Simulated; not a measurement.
# B2YRu3, a composed functional: a self-consistent calculation at fixed positions

Program: an electronic-structure code (development build), plane waves with its own PAW datasets. The cell is a known structure type with other elements put in, then strained and with its atoms displaced. It was generated, and needn't be a real material.

## Input

Lengths are in Å, energies in eV and positions fractional. Keys for the starting density, mixing and convergence are left out.

```yaml
crystal:
  lattice:
    - [2.893408, 4.803364, -0.016307]
    - [2.779985, -4.737806, -0.025112]
    - [0.045093, -0.002655, -3.179223]
  atoms:
    - { symbol: B, position: [0.347299, 0.714431, 0.962102] }
    - { symbol: B, position: [0.657031, 0.304972, 0.014084] }
    - { symbol: "Y", position: [0.974603, 0.012783, 0.056306] }
    - { symbol: Ru, position: [0.527319, 0.006657, 0.475795] }
    - { symbol: Ru, position: [0.984949, 0.474488, 0.564133] }
    - { symbol: Ru, position: [0.467963, 0.459542, 0.507354] }
kpoints:
  mp_grid: { grid: [4, 4, 6], shift: [0.0, 0.5, 0.0] }
magnetization:
  spin_polarized: false
scf:
  occupations: { method: fermi_dirac, width: 0.0368 }
  lower_state_search: "off"
hamiltonian:
  pseudopotentials: { kind: paw }
  xc: { exchange: r2scan, correlation: pbesol }
basis:
  ecutwfc: 500
```

## Result

- Free energy: -21877.2590 eV per cell, -3646.2098 eV per atom (its zero depends on the PAW datasets)
- Energy extrapolated to zero smearing: -21877.2523 eV per cell
- Valence electrons: 65
- k-points at the start of the run: 48
- Spin: not polarised

Electrons near each atom are the smooth valence density's integral over a sphere (radii in Å: B 1.15, Y 1.40, Ru 1.40). The spheres may overlap, only waves up to 11 Å⁻¹ are summed, and the values aren't ionic charges.

| Atom | Electrons |
|---|---|
| B 1 | 2.89 |
| B 2 | 3.10 |
| Y 3 | 8.91 |
| Ru 4 | 15.63 |
| Ru 5 | 15.31 |
| Ru 6 | 15.22 |

Long-wave Fourier components of the smooth valence density, as the integral over the cell of the density times exp(-iG·r), in electrons:

| h k l | d, Å | Re | Im |
|---|---|---|---|
| 1 0 0 | 4.926 | -7.37 | 2.19 |
| 0 1 0 | 4.825 | -5.87 | -6.51 |
| 1 -1 0 | 4.770 | -8.03 | 3.61 |
| 0 0 1 | 3.179 | -21.4 | 1.22 |
| 1 1 0 | 2.836 | -2.52 | 3.81 |
| 2 -1 0 | 2.802 | -2.73 | -2.30 |
| 1 -2 0 | 2.746 | -2.24 | 3.25 |
| 1 0 1 | 2.693 | 12.6 | 2.91 |
| 0 1 1 | 2.679 | 11.3 | -3.23 |
| 1 0 -1 | 2.650 | 11.2 | -2.39 |
| 1 -1 -1 | 2.648 | 10.3 | 3.01 |
| 1 -1 1 | 2.643 | 10.4 | -3.58 |
| 0 1 -1 | 2.631 | 10.9 | 9.97 |
| 2 0 0 | 2.463 | 25.3 | 3.18 |

This state isn't known to be the ground state.
